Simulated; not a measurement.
# La4Ga4Ge4, a composed functional: a self-consistent calculation at fixed positions

Program: an electronic-structure code (development build), plane waves with its own PAW datasets. The cell is disordered. It was generated, and needn't be a real material.

## Input

Lengths are in Å, energies in eV and positions fractional. Keys for the starting density, mixing and convergence are left out.

```yaml
crystal:
  lattice:
    - [8.134143, -0.25354, 0.29755]
    - [0.78335, 4.936679, -0.988329]
    - [0.096397, -1.059802, 7.59862]
  atoms:
    - { symbol: La, position: [0.228501, 0.744806, 0.735563] }
    - { symbol: La, position: [0.627174, 0.278245, 0.138313] }
    - { symbol: Ga, position: [0.862101, 0.889422, 0.764078] }
    - { symbol: Ga, position: [0.284596, 0.085019, 0.11984] }
    - { symbol: Ga, position: [0.993948, 0.166045, 0.04118] }
    - { symbol: Ga, position: [0.852966, 0.525588, 0.916394] }
    - { symbol: Ge, position: [0.648464, 0.247084, 0.742346] }
    - { symbol: Ge, position: [0.635084, 0.636178, 0.611556] }
    - { symbol: Ge, position: [0.519855, 0.70833, 0.959949] }
    - { symbol: Ge, position: [0.992474, 0.206272, 0.605368] }
    - { symbol: La, position: [0.419654, 0.077693, 0.468472] }
    - { symbol: La, position: [0.112504, 0.683933, 0.278964] }
kpoints:
  mp_grid: { grid: [3, 4, 3], shift: [0.5, 0.0, 0.5] }
magnetization:
  spin_polarized: false
scf:
  occupations: { method: fermi_dirac }
  lower_state_search: "off"
hamiltonian:
  pseudopotentials: { kind: paw }
  xc: { exchange: { rpw86: 0.76, pbe: 0.24 }, correlation: pbe }
basis:
  ecutwfc: 420
```

## Result

- Free energy: -57672.5524 eV per cell, -4806.0460 eV per atom (its zero depends on the PAW datasets)
- Energy extrapolated to zero smearing: -57672.3921 eV per cell
- Valence electrons: 152
- k-points at the start of the run: 19
- Spin: not polarised

Electrons near each atom are the smooth valence density's integral over a sphere (radii in Å: La 1.40, Ga 1.40, Ge 1.40). The spheres may overlap, only waves up to 11 Å⁻¹ are summed, and the values aren't ionic charges.

| Atom | Electrons |
|---|---|
| La 1 | 8.34 |
| La 2 | 8.33 |
| Ga 3 | 12.40 |
| Ga 4 | 12.30 |
| Ga 5 | 12.26 |
| Ga 6 | 12.29 |
| Ge 7 | 13.32 |
| Ge 8 | 12.99 |
| Ge 9 | 13.14 |
| Ge 10 | 12.90 |
| La 11 | 8.33 |
| La 12 | 8.25 |

Long-wave Fourier components of the smooth valence density, as its integral over the cell times exp(-iG·r), in electrons:

| h k l | d, Å | Re | Im |
|---|---|---|---|
| 1 0 0 | 8.050 | 2.10 | 17.1 |
| 0 0 1 | 7.225 | 18.3 | 30.7 |
| 1 0 1 | 5.655 | -28.4 | 5.81 |
| 1 0 -1 | 5.136 | 33.7 | 0.78 |
| 0 1 -1 | 4.780 | 8.43 | 5.74 |
| 0 1 0 | 4.772 | 7.27 | -6.05 |
| 1 1 0 | 4.386 | 10.9 | -29.7 |
| 1 1 -1 | 4.258 | -1.16 | -24.8 |
| 2 0 0 | 4.025 | 12.0 | -6.30 |
| 1 -1 1 | 3.977 | -10.7 | 5.37 |
| 1 -1 0 | 3.872 | 4.79 | -5.99 |
| 2 0 1 | 3.670 | -0.53 | 11.0 |
| 0 0 2 | 3.612 | 1.73 | -23.6 |
| 0 1 -2 | 3.494 | 20.0 | 7.93 |

This state isn't known to be the ground state.
